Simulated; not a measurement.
# Zr2Te2Ge2, PBE: a self-consistent calculation at fixed positions

Program: an electronic-structure code (development build), plane waves with its own PAW datasets. The cell is a known structure type with other elements put in, at an estimated volume. It was generated, and needn't be a real material.

## Input

Lengths are in Å, energies in eV and positions fractional. Keys for the starting density, mixing and convergence are left out.

```yaml
crystal:
  lattice:
    - [3.863259, 0.0, 0.0]
    - [0.0, 3.863259, 0.0]
    - [0.0, 0.0, 8.485195]
  atoms:
    - { symbol: Zr, position: [0.0, 0.5, 0.241] }
    - { symbol: Zr, position: [0.5, 0.0, 0.759] }
    - { symbol: Te, position: [0.0, 0.5, 0.62] }
    - { symbol: Te, position: [0.5, 0.0, 0.38] }
    - { symbol: Ge, position: [0.0, 0.0, 0.0] }
    - { symbol: Ge, position: [0.5, 0.5, 0.0] }
kpoints:
  mp_grid: { grid: [5, 5, 2], shift: [0.0, 0.0, 0.0] }
magnetization:
  spin_polarized: false
scf:
  occupations: { method: fermi_dirac }
  lower_state_search: "off"
hamiltonian:
  pseudopotentials: { kind: paw }
  xc: pbe
basis:
  ecutwfc: 420
```

## Result

- Free energy: -30922.1581 eV per cell, -5153.6930 eV per atom (its zero depends on the PAW datasets)
- Energy extrapolated to zero smearing: -30922.1205 eV per cell
- Valence electrons: 84
- k-points at the start of the run: 12
- Spin: not polarised

Electrons near each atom are the smooth valence density's integral over a sphere (radii in Å: Zr 1.40, Te 1.40, Ge 1.40). The spheres may overlap, only waves up to 11 Å⁻¹ are summed, and the values aren't ionic charges.

| Atom | Electrons |
|---|---|
| Zr 1 | 10.06 |
| Zr 2 | 10.06 |
| Te 3 | 14.27 |
| Te 4 | 14.27 |
| Ge 5 | 13.13 |
| Ge 6 | 13.13 |

Long-wave Fourier components of the smooth valence density, as its integral over the cell times exp(-iG·r), in electrons:

| h k l | d, Å | Re | Im |
|---|---|---|---|
| 0 0 1 | 8.485 | 6.15 | 0.00 |
| 0 0 2 | 4.243 | 8.10 | 0.00 |
| 0 1 1 | 3.516 | 0.00 | -0.65 |
| 0 1 -1 | 3.516 | 0.00 | 0.65 |
| 1 0 1 | 3.516 | 0.00 | 0.65 |
| 1 0 -1 | 3.516 | 0.00 | -0.65 |
| 0 1 2 | 2.857 | 0.00 | 19.3 |
| 0 1 -2 | 2.857 | 0.00 | -19.3 |
| 1 0 2 | 2.857 | 0.00 | -19.3 |
| 1 0 -2 | 2.857 | 0.00 | 19.3 |
| 0 0 3 | 2.828 | 28.0 | 0.00 |
| 1 1 0 | 2.732 | -9.38 | 0.00 |
| 1 -1 0 | 2.732 | -9.38 | 0.00 |
| 1 1 1 | 2.600 | 29.1 | 0.00 |

This state isn't known to be the ground state.
